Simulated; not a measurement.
# SBeO4, a composed functional: a self-consistent calculation at fixed positions

Program: an electronic-structure code (development build), plane waves with its own PAW datasets. The cell is a known structure type with other elements put in, at an estimated volume, with no exact symmetry. It was generated, and needn't be a real material.

## Input

Lengths are in Å, energies in eV and positions fractional. Keys for the starting density, mixing and convergence are left out.

```yaml
crystal:
  lattice:
    - [0.11631464, 4.69316835, -0.00311535]
    - [4.56667852, 0.11631464, 0.04069671]
    - [2.3102262, 2.40713542, -3.49562914]
  atoms:
    - { symbol: S, position: [0.026234, 0.998008, 0.963587] }
    - { symbol: Be, position: [0.730009, 0.238804, 0.534555] }
    - { symbol: O, position: [0.399876, 0.989083, 0.778361] }
    - { symbol: O, position: [0.969564, 0.115721, 0.268788] }
    - { symbol: O, position: [0.875393, 0.261218, 0.734415] }
    - { symbol: O, position: [0.729082, 0.602023, 0.297478] }
kpoints:
  mp_grid: { grid: [5, 5, 5], shift: [0.5, 0.0, 0.5] }
magnetization:
  spin_polarized: false
scf:
  occupations: { method: fermi_dirac }
  lower_state_search: "off"
hamiltonian:
  pseudopotentials: { kind: paw }
  xc: { exchange: r2scan, correlation: pbesol }
basis:
  ecutwfc: 500
```

## Result

- Free energy: -3279.4618 eV per cell, -546.5770 eV per atom (its zero depends on the PAW datasets)
- Energy extrapolated to zero smearing: -3279.4618 eV per cell
- Valence electrons: 32
- k-points at the start of the run: 63
- Spin: not polarised

Electrons near each atom are the smooth valence density's integral over a sphere (radii in Å: S 1.32, Be 1.31, O 0.95). The spheres may overlap, only waves up to 11 Å⁻¹ are summed, and the values aren't ionic charges.

| Atom | Electrons |
|---|---|
| S 1 | 7.53 |
| Be 2 | 6.65 |
| O 3 | 5.99 |
| O 4 | 5.82 |
| O 5 | 5.87 |
| O 6 | 5.79 |

Long-wave Fourier components of the smooth valence density, as the integral over the cell of the density times exp(-iG·r), in electrons:

| h k l | d, Å | Re | Im |
|---|---|---|---|
| 1 0 1 | 3.904 | 6.70 | -7.90 |
| 1 0 0 | 3.897 | 6.81 | 6.93 |
| 0 1 0 | 3.858 | 7.50 | -5.78 |
| 0 1 1 | 3.796 | 8.82 | 6.14 |
| 0 0 1 | 3.514 | 0.39 | 0.71 |
| 1 1 1 | 3.355 | 1.33 | -0.86 |
| 1 -1 0 | 3.191 | 0.43 | 0.56 |
| 1 1 0 | 2.441 | 2.56 | -10.9 |
| 1 1 2 | 2.413 | 2.70 | 8.34 |
| 1 -1 1 | 2.379 | 0.13 | -10.8 |
| 1 -1 -1 | 2.346 | 0.17 | 9.90 |
| 2 0 1 | 2.344 | -4.38 | 1.42 |
| 0 2 1 | 2.281 | -5.66 | 0.32 |
| 0 1 -1 | 2.099 | -0.87 | -3.19 |

This state isn't known to be the ground state.
